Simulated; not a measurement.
# Ge4Fe4, a composed functional: a self-consistent calculation at fixed positions

Program: an electronic-structure code (development build), plane waves with its own PAW datasets. The cell is strained, with displaced atoms. It was generated, and needn't be a real material.

## Input

Lengths are in Å, energies in eV and positions fractional. Keys for the starting density, mixing and convergence are left out.

```yaml
crystal:
  lattice:
    - [4.714552, -0.002937, 0.001155]
    - [-0.002937, 4.713355, -0.000451]
    - [0.001155, -0.000451, 4.710227]
  atoms:
    - { symbol: Ge, position: [0.861783, 0.830004, 0.880458] }
    - { symbol: Ge, position: [0.647472, 0.154712, 0.359701] }
    - { symbol: Ge, position: [0.365086, 0.689357, 0.171971] }
    - { symbol: Ge, position: [0.129982, 0.412158, 0.689361] }
    - { symbol: Fe, position: [0.1371, 0.083139, 0.123151] }
    - { symbol: Fe, position: [0.330422, 0.824748, 0.577425] }
    - { symbol: Fe, position: [0.654939, 0.325288, 0.923138] }
    - { symbol: Fe, position: [0.865656, 0.588562, 0.335731] }
kpoints:
  mp_grid: { grid: [4, 4, 4], shift: [0.5, 0.5, 0.0] }
magnetization:
  spin_polarized: false
scf:
  occupations: { method: fermi_dirac }
  lower_state_search: "off"
hamiltonian:
  pseudopotentials: { kind: paw }
  xc: { exchange: r2scan, correlation: pbesol }
basis:
  ecutwfc: 500
```

## Result

- Free energy: -35186.7014 eV per cell, -4398.3377 eV per atom (its zero depends on the PAW datasets)
- Energy extrapolated to zero smearing: -35186.5647 eV per cell
- Valence electrons: 120
- k-points at the start of the run: 32
- Spin: not polarised

Electrons near each atom are the smooth valence density's integral over a sphere (radii in Å: Ge 1.40, Fe 1.40). The spheres may overlap, only waves up to 11 Å⁻¹ are summed, and the values aren't ionic charges.

| Atom | Electrons |
|---|---|
| Ge 1 | 13.52 |
| Ge 2 | 13.43 |
| Ge 3 | 13.83 |
| Ge 4 | 13.40 |
| Fe 5 | 16.31 |
| Fe 6 | 16.31 |
| Fe 7 | 16.04 |
| Fe 8 | 16.16 |

Long-wave Fourier components of the smooth valence density, as its integral over the cell times exp(-iG·r), in electrons:

| h k l | d, Å | Re | Im |
|---|---|---|---|
| 1 0 0 | 4.715 | 4.57 | 0.14 |
| 0 1 0 | 4.713 | -1.88 | 5.78 |
| 0 0 1 | 4.710 | 5.09 | -9.25 |
| 1 -1 0 | 3.335 | -15.5 | -9.71 |
| 1 0 1 | 3.333 | 6.48 | 10.1 |
| 0 1 -1 | 3.332 | 2.55 | -4.20 |
| 0 1 1 | 3.331 | 6.48 | -12.8 |
| 1 0 -1 | 3.331 | 0.84 | 3.44 |
| 1 1 0 | 3.331 | 9.04 | -5.58 |
| 1 -1 1 | 2.723 | 16.6 | -4.36 |
| 1 -1 -1 | 2.721 | 32.1 | -8.65 |
| 1 1 1 | 2.720 | 3.36 | -3.52 |
| 1 1 -1 | 2.720 | 24.6 | 6.51 |
| 2 0 0 | 2.357 | -16.6 | -0.54 |

This state isn't known to be the ground state.
